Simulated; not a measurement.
# HfSi, r2SCAN: a self-consistent calculation at fixed positions

Program: an electronic-structure code (development build), plane waves with its own PAW datasets. The cell is a known structure type with other elements put in, at an estimated volume. It was generated, and needn't be a real material.

## Input

Lengths are in Å, energies in eV and positions fractional. Keys for the starting density, mixing and convergence are left out.

```yaml
crystal:
  lattice:
    - [0.0, 2.586644, 2.586644]
    - [2.586644, 0.0, 2.586644]
    - [2.586644, 2.586644, 0.0]
  atoms:
    - { symbol: Hf, position: [0.5, 0.5, 0.5] }
    - { symbol: Si, position: [0.0, 0.0, 0.0] }
kpoints:
  mp_grid: { grid: [6, 6, 6], shift: [0.0, 0.0, 0.0] }
magnetization:
  spin_polarized: false
scf:
  occupations: { method: fermi_dirac, width: 0.0362 }
  lower_state_search: "off"
hamiltonian:
  pseudopotentials: { kind: paw }
  xc: r2scan
basis:
  ecutwfc: 500
```

## Result

- Free energy: -16373.1772 eV per cell, -8186.5886 eV per atom (its zero depends on the PAW datasets)
- Energy extrapolated to zero smearing: -16373.1754 eV per cell
- Valence electrons: 30
- k-points at the start of the run: 16
- Spin: not polarised

Electrons near each atom are the smooth valence density's integral over a sphere (radii in Å: Hf 1.40, Si 1.40). The spheres may overlap, only waves up to 11 Å⁻¹ are summed, and the values aren't ionic charges.

| Atom | Electrons |
|---|---|
| Hf 1 | 24.22 |
| Si 2 | 3.90 |

Long-wave Fourier components of the smooth valence density, as its integral over the cell times exp(-iG·r), in electrons:

| h k l | d, Å | Re | Im |
|---|---|---|---|
| 0 0 1 | 2.987 | -16.2 | 0.00 |
| 0 1 0 | 2.987 | -16.2 | 0.00 |
| 1 0 0 | 2.987 | -16.2 | 0.00 |
| 1 1 1 | 2.987 | -16.2 | 0.00 |
| 0 1 1 | 2.587 | 16.2 | 0.00 |
| 1 0 1 | 2.587 | 16.2 | 0.00 |
| 1 1 0 | 2.587 | 16.2 | 0.00 |
| 1 2 1 | 1.829 | 10.7 | 0.00 |
| 2 1 1 | 1.829 | 10.7 | 0.00 |
| 0 1 -1 | 1.829 | 10.7 | 0.00 |
| 1 0 -1 | 1.829 | 10.7 | 0.00 |
| 1 1 2 | 1.829 | 10.7 | 0.00 |
| 1 -1 0 | 1.829 | 10.7 | 0.00 |
| 0 1 2 | 1.560 | -8.69 | 0.00 |

This state isn't known to be the ground state.
